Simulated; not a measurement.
# CNOSeF4H, a composed functional: a self-consistent calculation at fixed positions

Program: an electronic-structure code (development build), plane waves with its own PAW datasets. The system is an isolated atom, molecule or cluster in a periodic box.

## Input

Lengths are in Å, energies in eV and positions fractional. Keys for the starting density, mixing and convergence are left out.

```yaml
crystal:
  lattice:
    - [15.273592, 0.0, 0.0]
    - [0.0, 14.968949, 0.0]
    - [0.0, 0.0, 15.623017]
  atoms:
    - { symbol: C, position: [0.553249251, 0.571572859, 0.542189093] }
    - { symbol: "N", position: [0.553490126, 0.473803664, 0.545841989] }
    - { symbol: O, position: [0.540036016, 0.444695281, 0.465915065] }
    - { symbol: Se, position: [0.425532154, 0.397977448, 0.450543556] }
    - { symbol: F, position: [0.565727411, 0.600346148, 0.618684126] }
    - { symbol: F, position: [0.609960479, 0.602022552, 0.487116806] }
    - { symbol: F, position: [0.469124854, 0.599071348, 0.514548676] }
    - { symbol: H, position: [0.506082897, 0.45149196, 0.583742166] }
    - { symbol: F, position: [0.390039521, 0.483123605, 0.381315874] }
kpoints:
  mp_grid: { grid: [1, 1, 1], shift: [0, 0, 0] }
magnetization:
  spin_polarized: false
scf:
  occupations: { method: gaussian, width: 0.1196 }
hamiltonian:
  pseudopotentials: { kind: paw }
  xc:
    exchange: hjs_pbesol
    correlation: pbesol
    exx: { coeff: 0.171, omega: 0.161 }
basis:
  ecutwfc: 420
```

## Result

- Free energy: -9840.7081 eV per cell, -1093.4120 eV per atom (its zero depends on the PAW datasets)
- Valence electrons: 60
- k-points at the start of the run: 1
- Spin: not polarised

Electrons near each atom are the smooth valence density's integral over a sphere (radii in Å: C 1.06, N 1.02, O 0.95, Se 1.40, F 0.96, H 0.66). The spheres may overlap, only waves up to 11 Å⁻¹ are summed, and the values aren't ionic charges.

| Atom | Electrons |
|---|---|
| C 1 | 5.99 |
| N 2 | 5.74 |
| O 3 | 5.86 |
| Se 4 | 15.39 |
| F 5 | 6.94 |
| F 6 | 6.91 |
| F 7 | 6.81 |
| H 8 | 1.01 |
| F 9 | 6.70 |

Long-wave Fourier components of the smooth valence density, as its integral over the cell times exp(-iG·r), in electrons:

| h k l | d, Å | Re | Im |
|---|---|---|---|
| 0 0 1 | 15.623 | -54.0 | -3.21 |
| 1 0 0 | 15.274 | -52.8 | -1.16 |
| 0 1 0 | 14.969 | -51.1 | 0.87 |
| 1 0 1 | 10.921 | 40.7 | 2.49 |
| 1 0 -1 | 10.921 | 54.7 | -1.45 |
| 0 1 1 | 10.809 | 39.3 | 2.66 |
| 0 1 -1 | 10.809 | 52.4 | -3.65 |
| 1 1 0 | 10.691 | 37.2 | 0.44 |
| 1 -1 0 | 10.691 | 52.6 | 1.85 |
| 1 1 1 | 8.823 | -21.5 | -1.52 |
| 1 1 -1 | 8.823 | -45.7 | 1.29 |
| 1 -1 1 | 8.823 | -47.1 | -3.32 |
| 1 -1 -1 | 8.823 | -47.6 | 1.79 |
| 0 0 2 | 7.811 | 39.0 | 5.91 |

This state isn't known to be the ground state.
